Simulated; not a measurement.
# HgSi, PBE: a self-consistent calculation at fixed positions

Program: an electronic-structure code (development build), plane waves with its own PAW datasets. The cell is a known structure type with other elements put in, then strained and with its atoms displaced. It was generated, and needn't be a real material.

## Input

Lengths are in Å, energies in eV and positions fractional. Keys for the starting density, mixing and convergence are left out.

```yaml
crystal:
  lattice:
    - [3.245196, -0.000444, 0.036117]
    - [-0.000444, 3.311207, -0.018511]
    - [0.036117, -0.018511, 3.320725]
  atoms:
    - { symbol: Hg, position: [0.994122, 0.988642, 0.983388] }
    - { symbol: Si, position: [0.530982, 0.486301, 0.495037] }
kpoints:
  mp_grid: { grid: [6, 5, 5], shift: [0.0, 0.0, 0.0] }
magnetization:
  spin_polarized: false
scf:
  occupations: { method: fermi_dirac }
  lower_state_search: "off"
hamiltonian:
  pseudopotentials: { kind: paw }
  xc: pbe
basis:
  ecutwfc: 420
```

## Result

- Free energy: -14447.7348 eV per cell, -7223.8674 eV per atom (its zero depends on the PAW datasets)
- Energy extrapolated to zero smearing: -14447.7186 eV per cell
- Valence electrons: 24
- k-points at the start of the run: 76
- Spin: not polarised

Electrons near each atom are the smooth valence density's integral over a sphere (radii in Å: Hg 1.40, Si 1.40). The spheres may overlap, only waves up to 11 Å⁻¹ are summed, and the values aren't ionic charges.

| Atom | Electrons |
|---|---|
| Hg 1 | 18.73 |
| Si 2 | 3.09 |

Long-wave Fourier components of the smooth valence density, as its integral over the cell times exp(-iG·r), in electrons:

| h k l | d, Å | Re | Im |
|---|---|---|---|
| 0 0 1 | 3.320 | 12.1 | 1.36 |
| 0 1 0 | 3.311 | 12.1 | 0.85 |
| 1 0 0 | 3.245 | 12.0 | 0.73 |
| 0 1 -1 | 2.358 | 10.1 | -0.30 |
| 1 0 1 | 2.346 | 9.92 | 1.32 |
| 0 1 1 | 2.331 | 9.77 | 1.72 |
| 1 -1 0 | 2.317 | 9.82 | -0.40 |
| 1 1 0 | 2.317 | 9.78 | 1.01 |
| 1 0 -1 | 2.295 | 9.66 | -0.69 |
| 1 -1 1 | 1.922 | 7.23 | 0.50 |
| 1 1 1 | 1.907 | 7.01 | 1.50 |
| 1 1 -1 | 1.893 | 7.09 | 0.02 |
| 1 -1 -1 | 1.880 | 6.95 | -0.98 |
| 0 0 2 | 1.660 | 5.18 | 1.12 |

This state isn't known to be the ground state.
